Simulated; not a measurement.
# KCrF6Cs2, PBE: a self-consistent calculation at fixed positions

Program: an electronic-structure code (development build), plane waves with its own PAW datasets. The cell is disordered. It was generated, and needn't be a real material.

## Input

Lengths are in Å, energies in eV and positions fractional. Keys for the starting density, mixing and convergence are left out.

```yaml
crystal:
  lattice:
    - [6.163464, -0.289251, 0.800635]
    - [-0.630736, 6.10416, -0.033254]
    - [-1.449939, 0.023688, 5.207532]
  atoms:
    - { symbol: K, position: [0.893793, 0.414092, 0.312212] }
    - { symbol: Cr, position: [0.34998, 0.987133, 0.193989] }
    - { symbol: F, position: [0.883015, 0.327519, 0.85129] }
    - { symbol: F, position: [0.087213, 0.181104, 0.034546] }
    - { symbol: F, position: [0.061863, 0.564915, 0.925313] }
    - { symbol: F, position: [0.282588, 0.893309, 0.803625] }
    - { symbol: F, position: [0.707154, 0.050331, 0.111158] }
    - { symbol: F, position: [0.403458, 0.602676, 0.080605] }
    - { symbol: Cs, position: [0.829394, 0.894075, 0.675943] }
    - { symbol: Cs, position: [0.425552, 0.332665, 0.676243] }
kpoints:
  mp_grid: { grid: [3, 3, 4], shift: [0.0, 0.0, 0.5] }
magnetization:
  spin_polarized: false
scf:
  occupations: { method: fermi_dirac, width: 0.046 }
hamiltonian:
  pseudopotentials: { kind: paw }
  xc: pbe
basis:
  ecutwfc: 420
```

## Result

- Free energy: -21102.6223 eV per cell, -2110.2622 eV per atom (its zero depends on the PAW datasets)
- Energy extrapolated to zero smearing: -21102.5418 eV per cell
- Valence electrons: 83
- k-points at the start of the run: 18
- Spin: not polarised

Electrons near each atom are the smooth valence density's integral over a sphere (radii in Å: K 1.40, Cr 1.40, F 0.96, Cs 1.40). The spheres may overlap, only waves up to 11 Å⁻¹ are summed, and the values aren't ionic charges.

| Atom | Electrons |
|---|---|
| K 1 | 7.86 |
| Cr 2 | 12.65 |
| F 3 | 6.65 |
| F 4 | 6.64 |
| F 5 | 6.58 |
| F 6 | 6.64 |
| F 7 | 6.63 |
| F 8 | 6.60 |
| Cs 9 | 6.71 |
| Cs 10 | 6.69 |

Long-wave Fourier components of the smooth valence density, as its integral over the cell times exp(-iG·r), in electrons:

| h k l | d, Å | Re | Im |
|---|---|---|---|
| 1 0 0 | 6.093 | 4.01 | -7.94 |
| 0 1 0 | 6.068 | 7.56 | -7.65 |
| 0 0 1 | 5.351 | 25.3 | -1.21 |
| 1 -1 0 | 4.654 | -18.0 | 2.76 |
| 1 0 -1 | 4.331 | 5.24 | -16.2 |
| 0 1 1 | 4.025 | 0.54 | -7.45 |
| 1 1 0 | 4.015 | -2.54 | -12.9 |
| 0 1 -1 | 4.002 | 4.89 | 4.64 |
| 1 0 1 | 3.768 | 2.11 | -1.33 |
| 1 -1 -1 | 3.722 | -11.2 | 2.89 |
| 1 1 -1 | 3.357 | 11.1 | -12.2 |
| 1 -1 1 | 3.333 | -7.46 | 15.0 |
| 1 1 1 | 3.084 | -6.27 | -1.42 |
| 2 0 0 | 3.046 | -2.61 | 20.3 |

This state isn't known to be the ground state.
